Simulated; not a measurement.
# F6CrCs2, PBE: a self-consistent calculation at fixed positions

Program: an electronic-structure code (development build), plane waves with its own PAW datasets. The cell is strained, with displaced atoms. It was generated, and needn't be a real material.

## Input

Lengths are in Å, energies in eV and positions fractional. Keys for the starting density, mixing and convergence are left out.

```yaml
crystal:
  lattice:
    - [0.012659, 4.470391, 4.453138]
    - [4.479836, 0.015176, 4.450621]
    - [4.460951, 4.448987, 0.034062]
  atoms:
    - { symbol: F, position: [0.817419, 0.172894, 0.196199] }
    - { symbol: F, position: [0.195015, 0.814982, 0.196342] }
    - { symbol: F, position: [0.163416, 0.801782, 0.808335] }
    - { symbol: F, position: [0.772495, 0.225686, 0.818086] }
    - { symbol: F, position: [0.178352, 0.193866, 0.834202] }
    - { symbol: F, position: [0.78702, 0.792474, 0.243013] }
    - { symbol: Cr, position: [0.987958, 0.005883, 0.014712] }
    - { symbol: Cs, position: [0.250609, 0.256734, 0.224898] }
    - { symbol: Cs, position: [0.760707, 0.744755, 0.760903] }
kpoints:
  mp_grid: { grid: [4, 4, 4], shift: [0.5, 0.5, 0.5] }
magnetization:
  spin_polarized: false
scf:
  occupations: { method: fermi_dirac }
  lower_state_search: "off"
hamiltonian:
  pseudopotentials: { kind: paw }
  xc: pbe
basis:
  ecutwfc: 420
```

## Result

- Free energy: -19575.1062 eV per cell, -2175.0118 eV per atom (its zero depends on the PAW datasets)
- Energy extrapolated to zero smearing: -19574.9199 eV per cell
- Valence electrons: 74
- k-points at the start of the run: 32
- Spin: not polarised

Electrons near each atom are the smooth valence density's integral over a sphere (radii in Å: F 0.96, Cr 1.40, Cs 1.40). The spheres may overlap, only waves up to 11 Å⁻¹ are summed, and the values aren't ionic charges.

| Atom | Electrons |
|---|---|
| F 1 | 6.92 |
| F 2 | 6.77 |
| F 3 | 6.72 |
| F 4 | 6.73 |
| F 5 | 6.80 |
| F 6 | 6.73 |
| Cr 7 | 17.23 |
| Cs 8 | 6.70 |
| Cs 9 | 6.70 |

Long-wave Fourier components of the smooth valence density, as its integral over the cell times exp(-iG·r), in electrons:

| h k l | d, Å | Re | Im |
|---|---|---|---|
| 1 1 1 | 5.163 | 22.9 | -0.74 |
| 1 0 0 | 5.143 | 25.5 | 2.02 |
| 0 1 0 | 5.139 | 23.8 | -0.18 |
| 0 0 1 | 5.110 | 25.8 | -2.11 |
| 0 1 1 | 4.464 | 16.3 | -7.13 |
| 1 0 1 | 4.452 | 15.5 | -1.97 |
| 1 1 0 | 4.435 | 15.8 | 0.77 |
| 1 2 1 | 3.157 | 9.67 | -4.43 |
| 2 1 1 | 3.155 | 8.83 | 1.62 |
| 1 -1 0 | 3.155 | 10.6 | -0.51 |
| 1 1 2 | 3.150 | 8.97 | -4.77 |
| 1 0 -1 | 3.135 | 10.8 | -1.01 |
| 0 1 -1 | 3.129 | 9.20 | -0.64 |
| 1 2 2 | 2.696 | 8.64 | -5.43 |

This state isn't known to be the ground state.
